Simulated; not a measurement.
# BH, PBE: a self-consistent calculation at fixed positions

Program: an electronic-structure code (development build), plane waves with its own PAW datasets. The system is an isolated atom, molecule or cluster in a periodic box.

## Input

Lengths are in Å, energies in eV and positions fractional. Keys for the starting density, mixing and convergence are left out.

```yaml
crystal:
  lattice:
    - [10.712718, 0.0, 0.0]
    - [0.0, 10.363756, 0.0]
    - [0.0, 0.0, 9.642158]
  atoms:
    - { symbol: B, position: [0.45211745, 0.518595031, 0.480579833], spin: 2.0 }
    - { symbol: H, position: [0.54788255, 0.481404969, 0.519420167] }
kpoints:
  mp_grid: { grid: [1, 1, 1], shift: [0.0, 0.0, 0.0] }
magnetization:
  spin_polarized: true
scf:
  occupations: { method: fermi_dirac, width: 0.0434 }
hamiltonian:
  pseudopotentials: { kind: paw }
  xc: pbe
basis:
  ecutwfc: 420
```

## Result

- Free energy: -166.7251 eV per cell, -83.3625 eV per atom (its zero depends on the PAW datasets)
- Energy extrapolated to zero smearing: -166.7251 eV per cell
- Valence electrons: 4
- k-points at the start of the run: 1
- Spin: collinear, with every site's spin moment under 0.01 μB

Electrons near each atom are the smooth valence density's integral over a sphere (radii in Å: B 1.15, H 0.66). The spheres may overlap, only waves up to 11 Å⁻¹ are summed, and the values aren't ionic charges.

| Atom | Electrons |
|---|---|
| B 1 | 2.33 |
| H 2 | 0.85 |

Long-wave Fourier components of the smooth valence density, as its integral over the cell times exp(-iG·r), in electrons:

| h k l | d, Å | Re | Im |
|---|---|---|---|
| 1 0 0 | 10.713 | -3.49 | -0.67 |
| 0 1 0 | 10.364 | -3.72 | 0.27 |
| 0 0 1 | 9.642 | -3.67 | -0.28 |
| 1 1 0 | 7.449 | 3.45 | 0.38 |
| 1 -1 0 | 7.449 | 3.06 | 0.81 |
| 1 0 1 | 7.167 | 3.02 | 0.80 |
| 1 0 -1 | 7.167 | 3.41 | 0.36 |
| 0 1 1 | 7.059 | 3.51 | 0.01 |
| 0 1 -1 | 7.059 | 3.33 | -0.48 |
| 1 1 1 | 5.895 | -3.08 | -0.55 |
| 1 1 -1 | 5.895 | -3.29 | -0.11 |
| 1 -1 1 | 5.895 | -2.57 | -0.87 |
| 1 -1 -1 | 5.895 | -3.09 | -0.53 |
| 2 0 0 | 5.356 | 2.32 | 0.87 |

This state isn't known to be the ground state.
